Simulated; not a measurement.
# Be4Pd4, PBE +U: a self-consistent calculation at fixed positions

Program: an electronic-structure code (development build), plane waves with its own PAW datasets. The cell is strained, with displaced atoms. It was generated, and needn't be a real material.

## Input

Lengths are in Å, energies in eV and positions fractional. Keys for the starting density, mixing and convergence are left out.

```yaml
crystal:
  lattice:
    - [2.893986, 2.881452, -2.849091]
    - [-2.886015, 2.924604, 2.900213]
    - [2.89848, 0.029546, 2.883131]
  atoms:
    - { symbol: Be, position: [0.991851, 0.983706, 0.968879] }
    - { symbol: Be, position: [0.516666, 0.497733, 0.990744] }
    - { symbol: Be, position: [0.717567, 0.257808, 0.492114] }
    - { symbol: Be, position: [0.254714, 0.775996, 0.527482] }
    - { symbol: Pd, position: [0.251916, 0.260128, 0.523014], spin: 1.0 }
    - { symbol: Pd, position: [0.768643, 0.768263, 0.459189], spin: 1.0 }
    - { symbol: Pd, position: [0.511886, 0.016156, 0.993061], spin: 1.0 }
    - { symbol: Pd, position: [0.014563, 0.495039, 0.034312], spin: 1.0 }
kpoints:
  mp_grid: { grid: [4, 4, 5], shift: [0.5, 0.0, 0.5] }
magnetization:
  spin_polarized: true
scf:
  occupations: { method: fermi_dirac, width: 0.0248 }
hamiltonian:
  pseudopotentials: { kind: paw }
  xc: pbe
  hubbard:
    sites: [{ species: Pd, l: d, u_eff: 0.82 }]
    projectors: all-electron-ortho-atomic
basis:
  ecutwfc: 420
```

## Result

- Free energy: -28265.9792 eV per cell, -3533.2474 eV per atom (its zero depends on the PAW datasets)
- Energy extrapolated to zero smearing: -28265.9741 eV per cell
- Valence electrons: 80
- k-points at the start of the run: 40
- Spin: collinear, with every site's spin moment under 0.01 μB

Electrons near each atom are the smooth valence density's integral over a sphere (radii in Å: Be 1.31, Pd 1.40). The spheres may overlap, only waves up to 11 Å⁻¹ are summed, and the values aren't ionic charges.

| Atom | Electrons |
|---|---|
| Be 1 | 2.01 |
| Be 2 | 1.94 |
| Be 3 | 2.02 |
| Be 4 | 1.93 |
| Pd 5 | 17.47 |
| Pd 6 | 17.47 |
| Pd 7 | 17.48 |
| Pd 8 | 17.44 |

Long-wave Fourier components of the smooth valence density, as its integral over the cell times exp(-iG·r), in electrons:

| h k l | d, Å | Re | Im |
|---|---|---|---|
| 0 1 0 | 4.753 | 0.83 | -1.97 |
| 1 0 0 | 4.705 | 1.28 | -0.18 |
| 0 0 1 | 4.088 | 0.27 | -3.56 |
| 1 -1 0 | 4.076 | 0.13 | 1.44 |
| 0 1 1 | 3.113 | 4.14 | 1.55 |
| 1 0 1 | 3.109 | 3.29 | -3.11 |
| 0 1 -1 | 3.086 | -5.01 | -3.91 |
| 1 0 -1 | 3.063 | -5.91 | 3.61 |
| 1 1 0 | 2.903 | -42.8 | 6.20 |
| 1 -1 1 | 2.894 | -42.2 | 1.38 |
| 1 -1 -1 | 2.878 | -42.5 | -0.11 |
| 1 -2 0 | 2.471 | -0.03 | -2.73 |
| 2 -1 0 | 2.451 | 1.82 | 1.60 |
| 1 1 1 | 2.383 | 0.21 | 2.05 |

This state isn't known to be the ground state.
